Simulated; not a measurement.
# CaTiO3, PBE: a self-consistent calculation at fixed positions

Program: an electronic-structure code (development build), plane waves with its own PAW datasets. The cell is strained, with displaced atoms. It was generated, and needn't be a real material.

## Input

Lengths are in Å, energies in eV and positions fractional. Keys for the starting density, mixing and convergence are left out.

```yaml
crystal:
  lattice:
    - [2.677785, 2.687884, -0.016719]
    - [2.659551, -2.669866, -0.004466]
    - [0.015092, 0.008624, -3.822282]
  atoms:
    - { symbol: Ca, position: [0.512242, 0.489191, 0.003347] }
    - { symbol: Ti, position: [0.005353, 0.017305, 0.505594] }
    - { symbol: O, position: [0.985489, 0.0173, 0.015674] }
    - { symbol: O, position: [0.490137, 0.9783, 0.490979] }
    - { symbol: O, position: [0.034938, 0.495415, 0.513498] }
kpoints:
  mp_grid: { grid: [5, 5, 5], shift: [0.0, 0.0, 0.5] }
magnetization:
  spin_polarized: false
scf:
  occupations: { method: fermi_dirac }
  lower_state_search: "off"
hamiltonian:
  pseudopotentials: { kind: paw }
  xc: pbe
basis:
  ecutwfc: 420
```

## Result

- Free energy: -6026.5278 eV per cell, -1205.3056 eV per atom (its zero depends on the PAW datasets)
- Energy extrapolated to zero smearing: -6026.5278 eV per cell
- Valence electrons: 40
- k-points at the start of the run: 63
- Spin: not polarised

Electrons near each atom are the smooth valence density's integral over a sphere (radii in Å: Ca 1.40, Ti 1.40, O 0.95). The spheres may overlap, only waves up to 11 Å⁻¹ are summed, and the values aren't ionic charges.

| Atom | Electrons |
|---|---|
| Ca 1 | 8.41 |
| Ti 2 | 12.70 |
| O 3 | 5.78 |
| O 4 | 5.79 |
| O 5 | 5.80 |

Long-wave Fourier components of the smooth valence density, as the integral over the cell of the density times exp(-iG·r), in electrons:

| h k l | d, Å | Re | Im |
|---|---|---|---|
| 0 0 1 | 3.822 | -6.88 | -0.21 |
| 1 0 0 | 3.794 | 6.75 | -0.74 |
| 0 1 0 | 3.768 | 6.75 | -1.39 |
| 1 0 1 | 2.705 | -7.29 | 2.70 |
| 0 1 1 | 2.687 | -7.39 | -1.20 |
| 1 0 -1 | 2.681 | -7.46 | 1.66 |
| 0 1 -1 | 2.680 | -7.41 | 0.15 |
| 1 -1 0 | 2.679 | 7.41 | 1.95 |
| 1 1 0 | 2.669 | 7.49 | -1.10 |
| 1 -1 1 | 2.198 | 8.80 | -1.74 |
| 1 1 1 | 2.196 | 8.87 | 0.37 |
| 1 -1 -1 | 2.189 | 8.79 | -1.09 |
| 1 1 -1 | 2.180 | 8.92 | 1.04 |
| 0 0 2 | 1.911 | 16.3 | -1.18 |

This state isn't known to be the ground state.
